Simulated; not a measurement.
# Sc2Au2, a composed functional: a self-consistent calculation at fixed positions

Program: an electronic-structure code (development build), plane waves with its own PAW datasets. The cell is strained, with displaced atoms. It was generated, and needn't be a real material.

## Input

Lengths are in Å, energies in eV and positions fractional. Keys for the starting density, mixing and convergence are left out.

```yaml
crystal:
  lattice:
    - [6.691065, -0.076128, -0.004612]
    - [-0.038064, 3.206367, -0.028622]
    - [-0.002306, -0.028622, 3.334456]
  atoms:
    - { symbol: Sc, position: [0.253537, 0.478021, 0.495476] }
    - { symbol: Sc, position: [0.755178, 0.502009, 0.489055] }
    - { symbol: Au, position: [0.997312, 0.019873, 0.998957] }
    - { symbol: Au, position: [0.50667, 0.00984, 0.005485] }
kpoints:
  mp_grid: { grid: [3, 6, 5], shift: [0.0, 0.0, 0.0] }
magnetization:
  spin_polarized: false
scf:
  occupations: { method: fermi_dirac }
  lower_state_search: "off"
hamiltonian:
  pseudopotentials: { kind: paw }
  xc: { exchange: r2scan, correlation: pbesol }
basis:
  ecutwfc: 500
```

## Result

- Free energy: -30645.8768 eV per cell, -7661.4692 eV per atom (its zero depends on the PAW datasets)
- Energy extrapolated to zero smearing: -30645.8321 eV per cell
- Valence electrons: 60
- k-points at the start of the run: 46
- Spin: not polarised

Electrons near each atom are the smooth valence density's integral over a sphere (radii in Å: Sc 1.40, Au 1.40). The spheres may overlap, only waves up to 11 Å⁻¹ are summed, and the values aren't ionic charges.

| Atom | Electrons |
|---|---|
| Sc 1 | 9.59 |
| Sc 2 | 9.64 |
| Au 3 | 18.10 |
| Au 4 | 18.09 |

Long-wave Fourier components of the smooth valence density, as its integral over the cell times exp(-iG·r), in electrons:

| h k l | d, Å | Re | Im |
|---|---|---|---|
| 1 0 0 | 6.690 | 0.11 | 1.01 |
| 2 0 0 | 3.345 | 11.9 | 0.12 |
| 0 0 1 | 3.334 | 11.9 | -1.04 |
| 0 1 0 | 3.205 | 11.6 | -3.19 |
| 1 0 -1 | 2.986 | -0.32 | 0.22 |
| 1 0 1 | 2.982 | 0.22 | 1.16 |
| 1 -1 0 | 2.917 | 0.74 | 1.31 |
| 1 1 0 | 2.865 | -0.98 | -0.10 |
| 2 0 -1 | 2.363 | 27.9 | -1.22 |
| 2 0 1 | 2.359 | 27.8 | -0.76 |
| 2 -1 0 | 2.342 | 27.5 | 0.07 |
| 0 1 -1 | 2.331 | 27.4 | -1.27 |
| 0 1 1 | 2.291 | 26.7 | -0.80 |
| 2 1 0 | 2.288 | 26.7 | -1.97 |

This state isn't known to be the ground state.
